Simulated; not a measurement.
# Gd2Mn2Si2, a composed functional: a self-consistent calculation at fixed positions

Program: an electronic-structure code (development build), plane waves with its own PAW datasets. The cell matches entry 1521339 of the Crystallography Open Database, at 0.984 times its volume per atom.

## Input

Lengths are in Å, energies in eV and positions fractional. Keys for the starting density, mixing and convergence are left out.

```yaml
crystal:
  lattice:
    - [3.994914, 0.0, 0.0]
    - [0.0, 3.994914, 0.0]
    - [0.0, 0.0, 7.122407]
  atoms:
    - { symbol: Gd, position: [0.25, 0.25, 0.661] }
    - { symbol: Gd, position: [0.75, 0.75, 0.339] }
    - { symbol: Mn, position: [0.75, 0.25, 0.0] }
    - { symbol: Mn, position: [0.25, 0.75, 0.0] }
    - { symbol: Si, position: [0.25, 0.25, 0.22] }
    - { symbol: Si, position: [0.75, 0.75, 0.78] }
kpoints:
  mp_grid: { grid: [5, 5, 3], shift: [0.5, 0.5, 0.0] }
magnetization:
  spin_polarized: false
scf:
  occupations: { method: cold, width: 0.1611 }
  lower_state_search: "off"
hamiltonian:
  pseudopotentials: { kind: paw }
  xc: { exchange: pbe, correlation: lyp }
basis:
  ecutwfc: 420
```

## Result

- Free energy: -27707.5679 eV per cell, -4617.9280 eV per atom (its zero depends on the PAW datasets)
- Energy extrapolated to zero smearing: -27707.5431 eV per cell
- Valence electrons: 74
- k-points at the start of the run: 12
- Spin: not polarised

Electrons near each atom are the smooth valence density's integral over a sphere (radii in Å: Gd 1.40, Mn 1.40, Si 1.40). The spheres may overlap, only waves up to 11 Å⁻¹ are summed, and the values aren't ionic charges.

| Atom | Electrons |
|---|---|
| Gd 1 | 15.94 |
| Gd 2 | 15.94 |
| Mn 3 | 14.54 |
| Mn 4 | 14.54 |
| Si 5 | 3.55 |
| Si 6 | 3.55 |

Long-wave Fourier components of the smooth valence density, as its integral over the cell times exp(-iG·r), in electrons:

| h k l | d, Å | Re | Im |
|---|---|---|---|
| 0 0 1 | 7.122 | 12.2 | 0.00 |
| 0 0 2 | 3.561 | 9.11 | 0.00 |
| 0 1 1 | 3.484 | 16.9 | 0.00 |
| 0 1 -1 | 3.484 | -16.9 | 0.00 |
| 1 0 1 | 3.484 | 16.9 | 0.00 |
| 1 0 -1 | 3.484 | -16.9 | 0.00 |
| 1 1 0 | 2.825 | -1.79 | 0.00 |
| 1 -1 0 | 2.825 | 1.79 | 0.00 |
| 0 1 2 | 2.658 | -17.4 | 0.00 |
| 0 1 -2 | 2.658 | 17.4 | 0.00 |
| 1 0 2 | 2.658 | -17.4 | 0.00 |
| 1 0 -2 | 2.658 | 17.4 | 0.00 |
| 1 1 1 | 2.626 | 28.7 | 0.00 |
| 1 1 -1 | 2.626 | 28.7 | 0.00 |

A later search on this cell and these settings reached a state 35 meV per atom lower, so the state above isn't the ground state.
